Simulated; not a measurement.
# Ba2BiLuO6, HSE06: a self-consistent calculation at fixed positions

Program: an electronic-structure code (development build), plane waves with its own PAW datasets. The cell is a known structure type with other elements put in, at an estimated volume. It was generated, and needn't be a real material.

## Input

Lengths are in Å, energies in eV and positions fractional. Keys for the starting density, mixing and convergence are left out.

```yaml
crystal:
  lattice:
    - [0.0, 4.242375, 4.242375]
    - [4.242375, 0.0, 4.242375]
    - [4.242375, 4.242375, 0.0]
  atoms:
    - { symbol: Ba, position: [0.25, 0.25, 0.25] }
    - { symbol: Ba, position: [0.75, 0.75, 0.75] }
    - { symbol: Bi, position: [0.0, 0.0, 0.0] }
    - { symbol: Lu, position: [0.5, 0.5, 0.5] }
    - { symbol: O, position: [0.754, 0.246, 0.246] }
    - { symbol: O, position: [0.246, 0.754, 0.246] }
    - { symbol: O, position: [0.246, 0.754, 0.754] }
    - { symbol: O, position: [0.754, 0.246, 0.754] }
    - { symbol: O, position: [0.246, 0.246, 0.754] }
    - { symbol: O, position: [0.754, 0.754, 0.246] }
kpoints:
  mp_grid: { grid: [2, 2, 2], shift: [0, 0, 0] }
magnetization:
  spin_polarized: false
scf:
  occupations: { method: fermi_dirac }
hamiltonian:
  pseudopotentials: { kind: paw }
  xc: hse06
basis:
  ecutwfc: 420
```

## Result

The hybrid ran on the mesh above. Its free energy and density were then corrected to a 4×4×4 mesh, by adding the change that a PBE run showed between the two meshes.

- Free energy: -42453.7918 eV per cell, -4245.3792 eV per atom (its zero depends on the PAW datasets)
- Valence electrons: 96
- k-points at the start of the run: 3
- Spin: not polarised

Electrons near each atom are the smooth valence density's integral over a sphere (radii in Å: Ba 1.40, Bi 1.40, Lu 1.40, O 0.95). The spheres may overlap, only waves up to 11 Å⁻¹ are summed, and the values aren't ionic charges.

| Atom | Electrons |
|---|---|
| Ba 1 | 7.34 |
| Ba 2 | 7.34 |
| Bi 3 | 13.22 |
| Lu 4 | 23.32 |
| O 5 | 5.73 |
| O 6 | 5.73 |
| O 7 | 5.73 |
| O 8 | 5.73 |
| O 9 | 5.73 |
| O 10 | 5.73 |

Long-wave Fourier components of the smooth valence density, as its integral over the cell times exp(-iG·r), in electrons:

| h k l | d, Å | Re | Im |
|---|---|---|---|
| 0 0 1 | 4.899 | -9.11 | 0.00 |
| 0 1 0 | 4.899 | -9.11 | 0.00 |
| 1 0 0 | 4.899 | -9.11 | 0.00 |
| 1 1 1 | 4.899 | -9.11 | 0.00 |
| 0 1 1 | 4.242 | 30.0 | 0.00 |
| 1 0 1 | 4.242 | 30.0 | 0.00 |
| 1 1 0 | 4.242 | 30.0 | 0.00 |
| 0 1 -1 | 3.000 | 22.7 | 0.00 |
| 1 0 -1 | 3.000 | 22.7 | 0.00 |
| 1 1 2 | 3.000 | 22.7 | 0.00 |
| 1 2 1 | 3.000 | 22.7 | 0.00 |
| 1 -1 0 | 3.000 | 22.7 | 0.00 |
| 2 1 1 | 3.000 | 22.7 | 0.00 |
| 0 1 2 | 2.558 | -9.27 | 0.00 |

This state isn't known to be the ground state.
